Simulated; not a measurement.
# S8Sm6, r2SCAN: a self-consistent calculation at fixed positions

Program: an electronic-structure code (development build), plane waves with its own PAW datasets. The cell is a known structure type with other elements put in, at an estimated volume. It was generated, and needn't be a real material.

## Input

Lengths are in Å, energies in eV and positions fractional. Keys for the starting density, mixing and convergence are left out.

```yaml
crystal:
  lattice:
    - [-4.255687, 4.255687, 4.255687]
    - [4.255687, -4.255687, 4.255687]
    - [4.255687, 4.255687, -4.255687]
  atoms:
    - { symbol: S, position: [0.166, 0.166, 0.166] }
    - { symbol: S, position: [0.834, 0.5, 0.0] }
    - { symbol: S, position: [0.5, 0.0, 0.334] }
    - { symbol: S, position: [0.0, 0.834, 0.5] }
    - { symbol: S, position: [0.334, 0.5, 0.0] }
    - { symbol: S, position: [0.666, 0.666, 0.666] }
    - { symbol: S, position: [0.0, 0.334, 0.5] }
    - { symbol: S, position: [0.5, 0.0, 0.834] }
    - { symbol: Sm, position: [0.25, 0.625, 0.375] }
    - { symbol: Sm, position: [0.375, 0.25, 0.625] }
    - { symbol: Sm, position: [0.75, 0.875, 0.125] }
    - { symbol: Sm, position: [0.125, 0.75, 0.875] }
    - { symbol: Sm, position: [0.625, 0.375, 0.25] }
    - { symbol: Sm, position: [0.875, 0.125, 0.75] }
kpoints:
  mp_grid: { grid: [3, 3, 3], shift: [0.5, 0.5, 0.5] }
magnetization:
  spin_polarized: false
scf:
  occupations: { method: gaussian, width: 0.148 }
  lower_state_search: standard
hamiltonian:
  pseudopotentials: { kind: paw }
  xc: r2scan
basis:
  ecutwfc: 500
```

## Result

- Free energy: -56798.3916 eV per cell, -4057.0280 eV per atom (its zero depends on the PAW datasets)
- Energy extrapolated to zero smearing: -56798.0784 eV per cell
- Valence electrons: 144
- k-points at the start of the run: 14 (the crystal's symmetry wasn't imposed)
- Spin: not polarised

Electrons near each atom are the smooth valence density's integral over a sphere (radii in Å: S 1.32, Sm 1.40). The spheres may overlap, only waves up to 11 Å⁻¹ are summed, and the values aren't ionic charges.

| Atom | Electrons |
|---|---|
| S 1 | 5.43 |
| S 2 | 5.43 |
| S 3 | 5.43 |
| S 4 | 5.43 |
| S 5 | 5.43 |
| S 6 | 5.43 |
| S 7 | 5.43 |
| S 8 | 5.43 |
| Sm 9 | 13.62 |
| Sm 10 | 13.62 |
| Sm 11 | 13.62 |
| Sm 12 | 13.62 |
| Sm 13 | 13.62 |
| Sm 14 | 13.62 |

Long-wave Fourier components of the smooth valence density, as its integral over the cell times exp(-iG·r), in electrons:

| h k l | d, Å | Re | Im |
|---|---|---|---|
| 0 1 1 | 3.475 | 9.65 | 21.9 |
| 0 1 -2 | 3.475 | 9.65 | 21.9 |
| 0 2 -1 | 3.475 | -9.65 | 21.9 |
| 1 0 1 | 3.475 | 9.65 | 21.9 |
| 1 0 -2 | 3.475 | -9.65 | -21.9 |
| 1 1 0 | 3.475 | 9.65 | 21.9 |
| 1 1 -2 | 3.475 | -9.65 | -21.9 |
| 1 -2 0 | 3.475 | 9.65 | 21.9 |
| 1 -2 1 | 3.475 | -9.65 | -21.9 |
| 2 0 -1 | 3.475 | 9.65 | -21.9 |
| 2 -1 0 | 3.475 | -9.65 | 21.9 |
| 2 -1 -1 | 3.475 | -9.65 | 21.9 |
| 0 0 2 | 3.009 | -11.9 | 0.00 |
| 0 2 0 | 3.009 | -11.9 | 0.00 |

This state isn't known to be the ground state.
